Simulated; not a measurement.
# Sb2Zn2Sr, r2SCAN: a self-consistent calculation at fixed positions

Program: an electronic-structure code (development build), plane waves with its own PAW datasets. The cell is a crystal's, with a point defect. It was generated, and needn't be a real material.

## Input

Lengths are in Å, energies in eV and positions fractional. Keys for the starting density, mixing and convergence are left out.

```yaml
crystal:
  lattice:
    - [2.286085, 3.948971, 0.026965]
    - [-2.142002, 3.865784, 0.04328]
    - [-0.027974, 0.06954, 7.780692]
  atoms:
    - { symbol: Sb, position: [0.323216, 0.338685, 0.629777] }
    - { symbol: Zn, position: [0.672616, 0.671358, 0.371299] }
    - { symbol: Sr, position: [0.998414, 0.987719, 0.998087] }
    - { symbol: Zn, position: [0.341646, 0.33217, 0.268153] }
    - { symbol: Sb, position: [0.668717, 0.67159, 0.731689] }
kpoints:
  mp_grid: { grid: [5, 5, 3], shift: [0.0, 0.5, 0.0] }
magnetization:
  spin_polarized: false
scf:
  occupations: { method: fermi_dirac }
  lower_state_search: "off"
hamiltonian:
  pseudopotentials: { kind: paw }
  xc: r2scan
basis:
  ecutwfc: 500
```

## Result

- Free energy: -23204.2673 eV per cell, -4640.8535 eV per atom (its zero depends on the PAW datasets)
- Energy extrapolated to zero smearing: -23204.2422 eV per cell
- Valence electrons: 64
- k-points at the start of the run: 38
- Spin: not polarised

Electrons near each atom are the smooth valence density's integral over a sphere (radii in Å: Sb 1.40, Zn 1.40, Sr 1.40). The spheres may overlap, only waves up to 11 Å⁻¹ are summed, and the values aren't ionic charges.

| Atom | Electrons |
|---|---|
| Sb 1 | 13.28 |
| Zn 2 | 11.09 |
| Sr 3 | 8.01 |
| Zn 4 | 11.17 |
| Sb 5 | 13.40 |

Long-wave Fourier components of the smooth valence density, as its integral over the cell times exp(-iG·r), in electrons:

| h k l | d, Å | Re | Im |
|---|---|---|---|
| 0 0 1 | 7.780 | -11.4 | 4.19 |
| 1 0 0 | 3.914 | -13.7 | 0.26 |
| 1 1 0 | 3.905 | -15.2 | 1.13 |
| 0 0 2 | 3.890 | -14.9 | -1.27 |
| 0 1 0 | 3.790 | -13.9 | 0.91 |
| 1 1 1 | 3.516 | 18.4 | -1.31 |
| 1 0 1 | 3.499 | 8.47 | 0.49 |
| 1 0 -1 | 3.493 | 16.4 | 0.47 |
| 1 1 -1 | 3.465 | 8.66 | 1.18 |
| 0 1 1 | 3.428 | 8.13 | -0.28 |
| 0 1 -1 | 3.387 | 17.3 | 1.30 |
| 1 1 2 | 2.781 | 23.2 | 0.29 |
| 1 0 2 | 2.762 | 1.37 | -0.32 |
| 1 0 -2 | 2.756 | 24.1 | -0.30 |

This state isn't known to be the ground state.
